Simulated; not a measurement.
# K4Br4, a composed functional: a self-consistent calculation at fixed positions

Program: an electronic-structure code (development build), plane waves with its own PAW datasets. The cell is a known structure type with other elements put in, at an estimated volume. It was generated, and needn't be a real material.

## Input

Lengths are in Å, energies in eV and positions fractional. Keys for the starting density, mixing and convergence are left out.

```yaml
crystal:
  lattice:
    - [10.067464, 0.0, 0.0]
    - [0.0, 5.572624, 0.0]
    - [0.0, 0.0, 6.73716]
  atoms:
    - { symbol: K, position: [0.33893, 0.42775, 0.10116] }
    - { symbol: K, position: [0.83893, 0.07225, 0.10116] }
    - { symbol: K, position: [0.66107, 0.57225, 0.60116] }
    - { symbol: K, position: [0.16107, 0.92775, 0.60116] }
    - { symbol: Br, position: [0.15876, 0.92638, 0.10104] }
    - { symbol: Br, position: [0.65876, 0.57362, 0.10105] }
    - { symbol: Br, position: [0.84124, 0.07362, 0.60104] }
    - { symbol: Br, position: [0.34124, 0.42638, 0.60104] }
kpoints:
  mp_grid: { grid: [2, 3, 3], shift: [0.5, 0.5, 0.0] }
magnetization:
  spin_polarized: false
scf:
  occupations: { method: fermi_dirac, width: 0.0149 }
  lower_state_search: "off"
hamiltonian:
  pseudopotentials: { kind: paw }
  xc: { exchange: r2scan, correlation: pbe }
basis:
  ecutwfc: 500
```

## Result

- Free energy: -17355.6424 eV per cell, -2169.4553 eV per atom (its zero depends on the PAW datasets)
- Energy extrapolated to zero smearing: -17355.6424 eV per cell
- Valence electrons: 64
- k-points at the start of the run: 4
- Spin: not polarised

Electrons near each atom are the smooth valence density's integral over a sphere (radii in Å: K 1.40, Br 1.40). The spheres may overlap, only waves up to 11 Å⁻¹ are summed, and the values aren't ionic charges.

| Atom | Electrons |
|---|---|
| K 1 | 7.81 |
| K 2 | 7.81 |
| K 3 | 7.81 |
| K 4 | 7.81 |
| Br 5 | 6.14 |
| Br 6 | 6.14 |
| Br 7 | 6.14 |
| Br 8 | 6.14 |

Long-wave Fourier components of the smooth valence density, as its integral over the cell times exp(-iG·r), in electrons:

| h k l | d, Å | Re | Im |
|---|---|---|---|
| 2 0 0 | 5.034 | -21.0 | 0.00 |
| 1 1 0 | 4.875 | 23.3 | 0.00 |
| 1 -1 0 | 4.875 | 23.3 | 0.00 |
| 0 1 1 | 4.294 | -1.67 | -2.25 |
| 0 1 -1 | 4.294 | 1.67 | -2.25 |
| 2 0 1 | 4.032 | 3.65 | 4.93 |
| 2 0 -1 | 4.032 | -3.65 | 4.93 |
| 1 1 1 | 3.950 | 3.36 | 4.54 |
| 1 1 -1 | 3.950 | -3.36 | 4.54 |
| 1 -1 1 | 3.950 | 3.36 | 4.54 |
| 1 -1 -1 | 3.950 | -3.36 | 4.54 |
| 2 1 0 | 3.735 | 16.1 | 0.00 |
| 2 -1 0 | 3.735 | -16.1 | 0.00 |
| 0 0 2 | 3.369 | 10.8 | -34.8 |

This state isn't known to be the ground state.
